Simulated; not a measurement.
# ErNiSb, PBE: a self-consistent calculation at fixed positions

Program: an electronic-structure code (development build), plane waves with its own PAW datasets. The cell is a known structure type with other elements put in, then strained and with its atoms displaced. It was generated, and needn't be a real material.

## Input

Lengths are in Å, energies in eV and positions fractional. Keys for the starting density, mixing and convergence are left out.

```yaml
crystal:
  lattice:
    - [-0.035254, 3.155352, 3.155569]
    - [3.221838, -0.024014, 3.144329]
    - [3.201729, 3.124004, -0.003905]
  atoms:
    - { symbol: Er, position: [0.521093, 0.514829, 0.513465], spin: 3.0 }
    - { symbol: Ni, position: [0.180672, 0.251416, 0.3751], spin: 2.0 }
    - { symbol: Sb, position: [0.036075, 0.929138, 0.95851] }
kpoints:
  mp_grid: { grid: [5, 5, 5], shift: [0.0, 0.0, 0.5] }
magnetization:
  spin_polarized: true
scf:
  occupations: { method: fermi_dirac }
hamiltonian:
  pseudopotentials: { kind: paw }
  xc: pbe
basis:
  ecutwfc: 420
```

## Result

- Free energy: -24412.1604 eV per cell, -8137.3868 eV per atom (its zero depends on the PAW datasets)
- Energy extrapolated to zero smearing: -24412.0958 eV per cell
- Valence electrons: 55
- k-points at the start of the run: 63
- Spin: collinear
- Total spin moment of the cell: about 2.7 μB

Electrons near each atom are the smooth valence density's integral over a sphere (radii in Å: Er 1.40, Ni 1.38, Sb 1.40). The spheres may overlap, only waves up to 11 Å⁻¹ are summed, and the values aren't ionic charges. The spin moments are the program's own, from other spheres that don't overlap.

| Atom | Electrons | Spin moment, μB |
|---|---|---|
| Er 1 | 20.12 | 2.60 |
| Ni 2 | 18.07 | 0.07 |
| Sb 3 | 13.50 | 0.00 |

Long-wave Fourier components of the smooth valence density, as its integral over the cell times exp(-iG·r), in electrons:

| h k l | d, Å | Re | Im |
|---|---|---|---|
| 1 0 0 | 3.698 | 0.30 | -13.7 |
| 0 1 0 | 3.681 | -6.96 | -8.89 |
| 0 0 1 | 3.650 | -16.8 | -6.44 |
| 1 1 1 | 3.644 | -1.07 | 23.6 |
| 0 1 1 | 3.229 | 12.2 | 13.5 |
| 1 1 0 | 3.152 | 10.9 | -7.15 |
| 1 0 1 | 3.151 | 10.7 | 1.92 |
| 1 -1 0 | 2.275 | 27.3 | 0.34 |
| 1 0 -1 | 2.261 | 21.3 | 7.16 |
| 1 2 1 | 2.250 | 25.3 | -3.33 |
| 1 1 2 | 2.236 | 20.2 | -10.4 |
| 2 1 1 | 2.231 | 28.1 | -2.35 |
| 0 1 -1 | 2.226 | 26.0 | 9.13 |
| 1 -1 -1 | 1.951 | -16.2 | -1.62 |

This state isn't known to be the ground state. An open f shell has many self-consistent states, and a run often ends in a higher one.
